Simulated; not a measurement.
# SiAl2Sr3, a composed functional: a self-consistent calculation at fixed positions

Program: an electronic-structure code (development build), plane waves with its own PAW datasets. The cell is a crystal's, with a point defect. It was generated, and needn't be a real material.

## Input

Lengths are in Å, energies in eV and positions fractional. Keys for the starting density, mixing and convergence are left out.

```yaml
crystal:
  lattice:
    - [0.007803, 0.004907, 4.919957]
    - [4.128536, 0.005903, 0.006582]
    - [2.074138, 9.684575, -2.44703]
  atoms:
    - { symbol: Si, position: [0.655133, 0.385316, 0.263883] }
    - { symbol: Al, position: [0.39186, 0.094327, 0.840913] }
    - { symbol: Al, position: [0.548187, 0.929332, 0.122705] }
    - { symbol: Sr, position: [0.983686, 0.465666, 0.008473] }
    - { symbol: Sr, position: [0.168916, 0.82186, 0.358386] }
    - { symbol: Sr, position: [0.785524, 0.183959, 0.605676] }
kpoints:
  mp_grid: { grid: [4, 5, 2], shift: [0.0, 0.0, 0.0] }
magnetization:
  spin_polarized: false
scf:
  occupations: { method: fermi_dirac }
  lower_state_search: "off"
hamiltonian:
  pseudopotentials: { kind: paw }
  xc: { exchange: pbe, correlation: pbe }
basis:
  ecutwfc: 420
```

## Result

- Free energy: -12344.2539 eV per cell, -2057.3757 eV per atom (its zero depends on the PAW datasets)
- Energy extrapolated to zero smearing: -12344.1738 eV per cell
- Valence electrons: 40
- k-points at the start of the run: 22
- Spin: not polarised

Electrons near each atom are the smooth valence density's integral over a sphere (radii in Å: Si 1.40, Al 1.40, Sr 1.40). The spheres may overlap, only waves up to 11 Å⁻¹ are summed, and the values aren't ionic charges.

| Atom | Electrons |
|---|---|
| Si 1 | 3.27 |
| Al 2 | 1.79 |
| Al 3 | 2.15 |
| Sr 4 | 8.03 |
| Sr 5 | 8.05 |
| Sr 6 | 8.00 |

Long-wave Fourier components of the smooth valence density, as its integral over the cell times exp(-iG·r), in electrons:

| h k l | d, Å | Re | Im |
|---|---|---|---|
| 0 0 1 | 9.684 | -0.76 | -5.18 |
| 0 0 2 | 4.842 | 3.87 | -0.34 |
| 1 0 0 | 4.771 | 7.61 | 2.93 |
| 1 0 -1 | 4.766 | 7.41 | -0.52 |
| 0 1 1 | 4.040 | -0.81 | 1.21 |
| 0 1 0 | 4.035 | -0.25 | -2.98 |
| 1 0 1 | 3.917 | -3.09 | -1.63 |
| 1 0 -2 | 3.909 | -4.34 | 0.79 |
| 0 1 2 | 3.483 | -12.9 | -1.72 |
| 0 1 -1 | 3.474 | -13.6 | -1.24 |
| 0 0 3 | 3.228 | 10.9 | 2.21 |
| 1 1 0 | 3.167 | 5.14 | -0.80 |
| 1 -1 -1 | 3.158 | 5.03 | 0.53 |
| 1 0 2 | 3.046 | 13.9 | 2.57 |

This state isn't known to be the ground state.
